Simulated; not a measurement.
# Co2Cr4, PBE: a self-consistent calculation at fixed positions

Program: an electronic-structure code (development build), plane waves with its own PAW datasets. The cell is strained, with displaced atoms. It was generated, and needn't be a real material.

## Input

Lengths are in Å, energies in eV and positions fractional. Keys for the starting density, mixing and convergence are left out.

```yaml
crystal:
  lattice:
    - [-0.001661, 4.241201, 4.229459]
    - [4.234578, -0.009738, 4.237536]
    - [4.246502, 4.261201, -0.021661]
  atoms:
    - { symbol: Co, position: [0.002396, 0.980336, 0.028585] }
    - { symbol: Co, position: [0.309749, 0.155931, 0.247199] }
    - { symbol: Cr, position: [0.633423, 0.60641, 0.555317] }
    - { symbol: Cr, position: [0.184543, 0.50773, 0.571501] }
    - { symbol: Cr, position: [0.646237, 0.62347, 0.150393] }
    - { symbol: Cr, position: [0.648695, 0.152939, 0.579484] }
kpoints:
  mp_grid: { grid: [4, 4, 4], shift: [0.0, 0.5, 0.0] }
magnetization:
  spin_polarized: false
scf:
  occupations: { method: fermi_dirac }
  lower_state_search: "off"
hamiltonian:
  pseudopotentials: { kind: paw }
  xc: pbe
basis:
  ecutwfc: 420
```

## Result

- Free energy: -23746.7231 eV per cell, -3957.7872 eV per atom (its zero depends on the PAW datasets)
- Energy extrapolated to zero smearing: -23746.3773 eV per cell
- Valence electrons: 90
- k-points at the start of the run: 32
- Spin: not polarised

Electrons near each atom are the smooth valence density's integral over a sphere (radii in Å: Co 1.39, Cr 1.40). The spheres may overlap, only waves up to 11 Å⁻¹ are summed, and the values aren't ionic charges.

| Atom | Electrons |
|---|---|
| Co 1 | 15.76 |
| Co 2 | 15.80 |
| Cr 3 | 12.93 |
| Cr 4 | 12.79 |
| Cr 5 | 12.90 |
| Cr 6 | 12.84 |

Long-wave Fourier components of the smooth valence density, as its integral over the cell times exp(-iG·r), in electrons:

| h k l | d, Å | Re | Im |
|---|---|---|---|
| 0 0 1 | 4.925 | -10.2 | -12.6 |
| 0 1 0 | 4.907 | 0.53 | -4.23 |
| 1 0 0 | 4.894 | -7.89 | 2.58 |
| 1 1 1 | 4.891 | -5.27 | -0.51 |
| 1 0 1 | 4.256 | 10.2 | 2.71 |
| 1 1 0 | 4.244 | -0.73 | -2.73 |
| 0 1 1 | 4.241 | 18.9 | -1.68 |
| 0 1 -1 | 3.016 | 22.4 | 13.8 |
| 1 1 2 | 3.008 | 24.3 | 6.77 |
| 1 0 -1 | 3.005 | 24.3 | -5.36 |
| 1 -1 0 | 3.001 | 24.6 | -7.05 |
| 1 2 1 | 2.995 | 14.6 | 13.1 |
| 2 1 1 | 2.995 | 25.4 | -15.3 |
| 1 0 2 | 2.572 | 20.9 | 17.9 |

This state isn't known to be the ground state.
